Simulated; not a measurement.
# Zn2H4O8, a composed functional: a self-consistent calculation at fixed positions

Program: an electronic-structure code (development build), plane waves with its own PAW datasets. The cell is a known structure type with other elements put in, at an estimated volume. It was generated, and needn't be a real material.

## Input

Lengths are in Å, energies in eV and positions fractional. Keys for the starting density, mixing and convergence are left out.

```yaml
crystal:
  lattice:
    - [0.0, 3.99653, 3.99653]
    - [3.99653, 0.0, 3.99653]
    - [3.99653, 3.99653, 0.0]
  atoms:
    - { symbol: Zn, position: [0.125, 0.125, 0.125] }
    - { symbol: Zn, position: [0.875, 0.875, 0.875] }
    - { symbol: H, position: [0.5, 0.5, 0.5] }
    - { symbol: H, position: [0.0, 0.5, 0.5] }
    - { symbol: H, position: [0.5, 0.5, 0.0] }
    - { symbol: H, position: [0.5, 0.0, 0.5] }
    - { symbol: O, position: [0.2605, 0.2605, 0.2605] }
    - { symbol: O, position: [0.2815, 0.7395, 0.7395] }
    - { symbol: O, position: [0.2605, 0.2605, 0.7185] }
    - { symbol: O, position: [0.7395, 0.2815, 0.7395] }
    - { symbol: O, position: [0.7185, 0.2605, 0.2605] }
    - { symbol: O, position: [0.7395, 0.7395, 0.7395] }
    - { symbol: O, position: [0.2605, 0.7185, 0.2605] }
    - { symbol: O, position: [0.7395, 0.7395, 0.2815] }
kpoints:
  mp_grid: { grid: [4, 4, 4], shift: [0.0, 0.0, 0.0] }
magnetization:
  spin_polarized: false
scf:
  occupations: { method: fermi_dirac }
  lower_state_search: "off"
hamiltonian:
  pseudopotentials: { kind: paw }
  xc: { exchange: r2scan, correlation: pbesol }
basis:
  ecutwfc: 500
```

## Result

- Free energy: -11250.5293 eV per cell, -803.6092 eV per atom (its zero depends on the PAW datasets)
- Energy extrapolated to zero smearing: -11250.2444 eV per cell
- Valence electrons: 76
- k-points at the start of the run: 8
- Spin: not polarised

Electrons near each atom are the smooth valence density's integral over a sphere (radii in Å: Zn 1.40, H 0.66, O 0.95). The spheres may overlap, only waves up to 11 Å⁻¹ are summed, and the values aren't ionic charges.

| Atom | Electrons |
|---|---|
| Zn 1 | 12.25 |
| Zn 2 | 12.25 |
| H 3 | 0.30 |
| H 4 | 0.30 |
| H 5 | 0.30 |
| H 6 | 0.30 |
| O 7 | 5.39 |
| O 8 | 5.39 |
| O 9 | 5.39 |
| O 10 | 5.39 |
| O 11 | 5.39 |
| O 12 | 5.39 |
| O 13 | 5.39 |
| O 14 | 5.39 |

Long-wave Fourier components of the smooth valence density, as its integral over the cell times exp(-iG·r), in electrons:

| h k l | d, Å | Re | Im |
|---|---|---|---|
| 0 1 0 | 4.615 | 8.50 | 0.00 |
| 1 0 0 | 4.615 | 8.50 | 0.00 |
| 0 0 1 | 4.615 | 8.50 | 0.00 |
| 1 1 1 | 4.615 | -8.50 | 0.00 |
| 1 -1 0 | 2.826 | 16.7 | 0.00 |
| 0 1 -1 | 2.826 | 16.7 | 0.00 |
| 1 0 -1 | 2.826 | 16.7 | 0.00 |
| 1 2 1 | 2.826 | -16.7 | 0.00 |
| 2 1 1 | 2.826 | -16.7 | 0.00 |
| 1 1 2 | 2.826 | -16.7 | 0.00 |
| 0 2 1 | 2.410 | -10.0 | 0.00 |
| 1 1 -1 | 2.410 | 10.0 | 0.00 |
| 1 2 0 | 2.410 | -10.0 | 0.00 |
| 1 -1 1 | 2.410 | 10.0 | 0.00 |

This state isn't known to be the ground state.
